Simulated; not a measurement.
# S3GeHg, r2SCANh: a self-consistent calculation at fixed positions

Program: an electronic-structure code (development build), plane waves with its own PAW datasets. The system is an isolated atom, molecule or cluster in a periodic box.

## Input

Lengths are in Å, energies in eV and positions fractional. Keys for the starting density, mixing and convergence are left out.

```yaml
crystal:
  lattice:
    - [14.409619, 0.0, 0.0]
    - [0.0, 14.409619, 0.0]
    - [0.0, 0.0, 14.409619]
  atoms:
    - { symbol: S, position: [0.5, 0.5, 0.5] }
    - { symbol: Ge, position: [0.49075718, 0.668503718, 0.49075718] }
    - { symbol: Hg, position: [0.401883911, 0.401883911, 0.401883911] }
    - { symbol: S, position: [0.303767822, 0.5, 0.303767822] }
    - { symbol: S, position: [0.5, 0.303767822, 0.303767822] }
kpoints:
  mp_grid: { grid: [1, 1, 1], shift: [0, 0, 0] }
magnetization:
  spin_polarized: false
scf:
  occupations: { method: fermi_dirac }
hamiltonian:
  pseudopotentials: { kind: paw }
  xc: r2scanh
basis:
  ecutwfc: 500
```

## Result

- Free energy: -20839.0428 eV per cell, -4167.8086 eV per atom (its zero depends on the PAW datasets)
- Valence electrons: 52
- k-points at the start of the run: 1
- Spin: not polarised

Electrons near each atom are the smooth valence density's integral over a sphere (radii in Å: S 1.32, Ge 1.40, Hg 1.40). The spheres may overlap, only waves up to 11 Å⁻¹ are summed, and the values aren't ionic charges.

| Atom | Electrons |
|---|---|
| S 1 | 5.14 |
| Ge 2 | 12.29 |
| Hg 3 | 18.60 |
| S 4 | 4.97 |
| S 5 | 4.96 |

Long-wave Fourier components of the smooth valence density, as its integral over the cell times exp(-iG·r), in electrons:

| h k l | d, Å | Re | Im |
|---|---|---|---|
| 0 0 1 | 14.410 | -38.9 | -23.3 |
| 0 1 0 | 14.410 | -36.3 | -5.24 |
| 1 0 0 | 14.410 | -43.0 | -17.6 |
| 0 1 1 | 10.189 | 16.5 | 15.9 |
| 0 1 -1 | 10.189 | 38.0 | -17.2 |
| 1 0 1 | 10.189 | 22.3 | 28.3 |
| 1 0 -1 | 10.189 | 45.3 | -5.46 |
| 1 1 0 | 10.189 | 22.9 | 17.6 |
| 1 -1 0 | 10.189 | 34.2 | 11.7 |
| 1 1 1 | 8.319 | 0.60 | -14.2 |
| 1 1 -1 | 8.319 | -37.9 | 0.49 |
| 1 -1 1 | 8.319 | -26.7 | -26.0 |
| 1 -1 -1 | 8.319 | -28.1 | 3.01 |
| 0 0 2 | 7.205 | 15.4 | 25.1 |

This state isn't known to be the ground state.
